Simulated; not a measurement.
# ZrP, PBEsol: a self-consistent calculation at fixed positions

Program: an electronic-structure code (development build), plane waves with its own PAW datasets. The cell is a known structure type with other elements put in, at an estimated volume. It was generated, and needn't be a real material.

## Input

Lengths are in Å, energies in eV and positions fractional. Keys for the starting density, mixing and convergence are left out.

```yaml
crystal:
  lattice:
    - [0.0, 2.694136, 2.694136]
    - [2.694136, 0.0, 2.694136]
    - [2.694136, 2.694136, 0.0]
  atoms:
    - { symbol: Zr, position: [0.0, 0.0, 0.0] }
    - { symbol: P, position: [0.5, 0.5, 0.5] }
kpoints:
  mp_grid: { grid: [6, 6, 6], shift: [0.0, 0.0, 0.0] }
magnetization:
  spin_polarized: false
scf:
  occupations: { method: fermi_dirac }
  lower_state_search: "off"
hamiltonian:
  pseudopotentials: { kind: paw }
  xc: pbesol
basis:
  ecutwfc: 420
```

## Result

- Free energy: -4871.4556 eV per cell, -2435.7278 eV per atom (its zero depends on the PAW datasets)
- Energy extrapolated to zero smearing: -4871.4341 eV per cell
- Valence electrons: 17
- k-points at the start of the run: 16
- Spin: not polarised

Electrons near each atom are the smooth valence density's integral over a sphere (radii in Å: Zr 1.40, P 1.39). The spheres may overlap, only waves up to 11 Å⁻¹ are summed, and the values aren't ionic charges.

| Atom | Electrons |
|---|---|
| Zr 1 | 10.00 |
| P 2 | 4.74 |

Long-wave Fourier components of the smooth valence density, as its integral over the cell times exp(-iG·r), in electrons:

| h k l | d, Å | Re | Im |
|---|---|---|---|
| 0 0 1 | 3.111 | 4.16 | 0.00 |
| 0 1 0 | 3.111 | 4.16 | 0.00 |
| 1 0 0 | 3.111 | 4.16 | 0.00 |
| 1 1 1 | 3.111 | 4.16 | 0.00 |
| 0 1 1 | 2.694 | 6.47 | 0.00 |
| 1 0 1 | 2.694 | 6.47 | 0.00 |
| 1 1 0 | 2.694 | 6.47 | 0.00 |
| 0 1 -1 | 1.905 | 3.02 | 0.00 |
| 1 0 -1 | 1.905 | 3.02 | 0.00 |
| 1 1 2 | 1.905 | 3.02 | 0.00 |
| 1 2 1 | 1.905 | 3.02 | 0.00 |
| 1 -1 0 | 1.905 | 3.02 | 0.00 |
| 2 1 1 | 1.905 | 3.02 | 0.00 |
| 0 1 2 | 1.625 | 2.04 | 0.00 |

This state isn't known to be the ground state.
